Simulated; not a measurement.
# YbCoSc2, r2SCAN: a self-consistent calculation at fixed positions

Program: an electronic-structure code (development build), plane waves with its own PAW datasets. The cell is a known structure type with other elements put in, then strained and with its atoms displaced. It was generated, and needn't be a real material.

## Input

Lengths are in Å, energies in eV and positions fractional. Keys for the starting density, mixing and convergence are left out.

```yaml
crystal:
  lattice:
    - [3.213607, 0.082003, -0.044943]
    - [0.082003, 3.22593, 0.076017]
    - [-0.095966, 0.162318, 7.0289]
  atoms:
    - { symbol: Yb, position: [0.005729, 0.004776, 0.500931] }
    - { symbol: Co, position: [0.987527, 0.011049, 0.997741] }
    - { symbol: Sc, position: [0.481782, 0.504177, 0.208783] }
    - { symbol: Sc, position: [0.496231, 0.531305, 0.780219] }
kpoints:
  mp_grid: { grid: [6, 6, 3], shift: [0.5, 0.5, 0.0] }
magnetization:
  spin_polarized: false
scf:
  occupations: { method: fermi_dirac }
  lower_state_search: standard
hamiltonian:
  pseudopotentials: { kind: paw }
  xc: r2scan
basis:
  ecutwfc: 500
```

## Result

- Free energy: -23217.7599 eV per cell, -5804.4400 eV per atom (its zero depends on the PAW datasets)
- Energy extrapolated to zero smearing: -23217.6776 eV per cell
- Valence electrons: 63
- k-points at the start of the run: 54
- Spin: not polarised

Electrons near each atom are the smooth valence density's integral over a sphere (radii in Å: Yb 1.40, Co 1.39, Sc 1.40). The spheres may overlap, only waves up to 11 Å⁻¹ are summed, and the values aren't ionic charges.

| Atom | Electrons |
|---|---|
| Yb 1 | 22.39 |
| Co 2 | 16.66 |
| Sc 3 | 9.73 |
| Sc 4 | 9.75 |

Long-wave Fourier components of the smooth valence density, as its integral over the cell times exp(-iG·r), in electrons:

| h k l | d, Å | Re | Im |
|---|---|---|---|
| 0 0 1 | 7.021 | -1.70 | 0.51 |
| 0 0 2 | 3.510 | 18.7 | -0.72 |
| 0 1 0 | 3.220 | 16.9 | 0.06 |
| 1 0 0 | 3.209 | 16.8 | -0.50 |
| 0 1 1 | 2.981 | -7.53 | 0.18 |
| 1 0 -1 | 2.952 | -5.93 | 1.22 |
| 1 0 1 | 2.887 | -6.90 | 1.47 |
| 0 1 -1 | 2.875 | -5.34 | -0.39 |
| 0 1 2 | 2.431 | 34.0 | -1.42 |
| 1 0 -2 | 2.404 | 34.4 | 0.20 |
| 0 0 3 | 2.340 | -9.31 | 0.04 |
| 1 0 2 | 2.335 | 33.0 | 1.67 |
| 1 1 0 | 2.334 | 34.3 | -1.22 |
| 0 1 -2 | 2.318 | 33.3 | -2.92 |

This state isn't known to be the ground state.
